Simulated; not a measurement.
# PbCs2Cl6, a composed functional: a self-consistent calculation at fixed positions

Program: an electronic-structure code (development build), plane waves with its own PAW datasets. The cell matches entry 1010180 of the Crystallography Open Database, at 1.021 times its volume per atom.

## Input

Lengths are in Å, energies in eV and positions fractional. Keys for the starting density, mixing and convergence are left out.

```yaml
crystal:
  lattice:
    - [0.0, 5.244082, 5.244082]
    - [5.244082, 0.0, 5.244082]
    - [5.244082, 5.244082, 0.0]
  atoms:
    - { symbol: Pb, position: [0.0, 0.0, 0.0] }
    - { symbol: Cs, position: [0.25, 0.25, 0.25] }
    - { symbol: Cs, position: [0.75, 0.75, 0.75] }
    - { symbol: Cl, position: [0.76, 0.24, 0.24] }
    - { symbol: Cl, position: [0.24, 0.76, 0.24] }
    - { symbol: Cl, position: [0.24, 0.76, 0.76] }
    - { symbol: Cl, position: [0.76, 0.24, 0.76] }
    - { symbol: Cl, position: [0.24, 0.24, 0.76] }
    - { symbol: Cl, position: [0.76, 0.76, 0.24] }
kpoints:
  mp_grid: { grid: [3, 3, 3], shift: [0.0, 0.0, 0.0] }
magnetization:
  spin_polarized: false
scf:
  occupations: { method: fermi_dirac }
  lower_state_search: "off"
hamiltonian:
  pseudopotentials: { kind: paw }
  xc:
    exchange: { pbe: { weight: 1.0, kappa: 1.264, mu: 0.1774 } }
    correlation: lyp
basis:
  ecutwfc: 420
```

## Result

- Free energy: -29539.3151 eV per cell, -3282.1461 eV per atom (its zero depends on the PAW datasets)
- Energy extrapolated to zero smearing: -29539.3150 eV per cell
- Valence electrons: 74
- k-points at the start of the run: 4
- Spin: not polarised

Electrons near each atom are the smooth valence density's integral over a sphere (radii in Å: Pb 1.40, Cs 1.40, Cl 1.28). The spheres may overlap, only waves up to 11 Å⁻¹ are summed, and the values aren't ionic charges.

| Atom | Electrons |
|---|---|
| Pb 1 | 12.03 |
| Cs 2 | 6.68 |
| Cs 3 | 6.68 |
| Cl 4 | 6.20 |
| Cl 5 | 6.20 |
| Cl 6 | 6.20 |
| Cl 7 | 6.20 |
| Cl 8 | 6.20 |
| Cl 9 | 6.20 |

Long-wave Fourier components of the smooth valence density, as its integral over the cell times exp(-iG·r), in electrons:

| h k l | d, Å | Re | Im |
|---|---|---|---|
| 0 0 1 | 6.055 | 13.7 | 0.00 |
| 0 1 0 | 6.055 | 13.7 | 0.00 |
| 1 0 0 | 6.055 | 13.7 | 0.00 |
| 1 1 1 | 6.055 | 13.7 | 0.00 |
| 0 1 1 | 5.244 | 10.2 | 0.00 |
| 1 0 1 | 5.244 | 10.2 | 0.00 |
| 1 1 0 | 5.244 | 10.2 | 0.00 |
| 0 1 -1 | 3.708 | 8.42 | 0.00 |
| 1 0 -1 | 3.708 | 8.42 | 0.00 |
| 1 1 2 | 3.708 | 8.42 | 0.00 |
| 1 2 1 | 3.708 | 8.42 | 0.00 |
| 1 -1 0 | 3.708 | 8.42 | 0.00 |
| 2 1 1 | 3.708 | 8.42 | 0.00 |
| 0 1 2 | 3.162 | 7.30 | 0.00 |

This state isn't known to be the ground state.
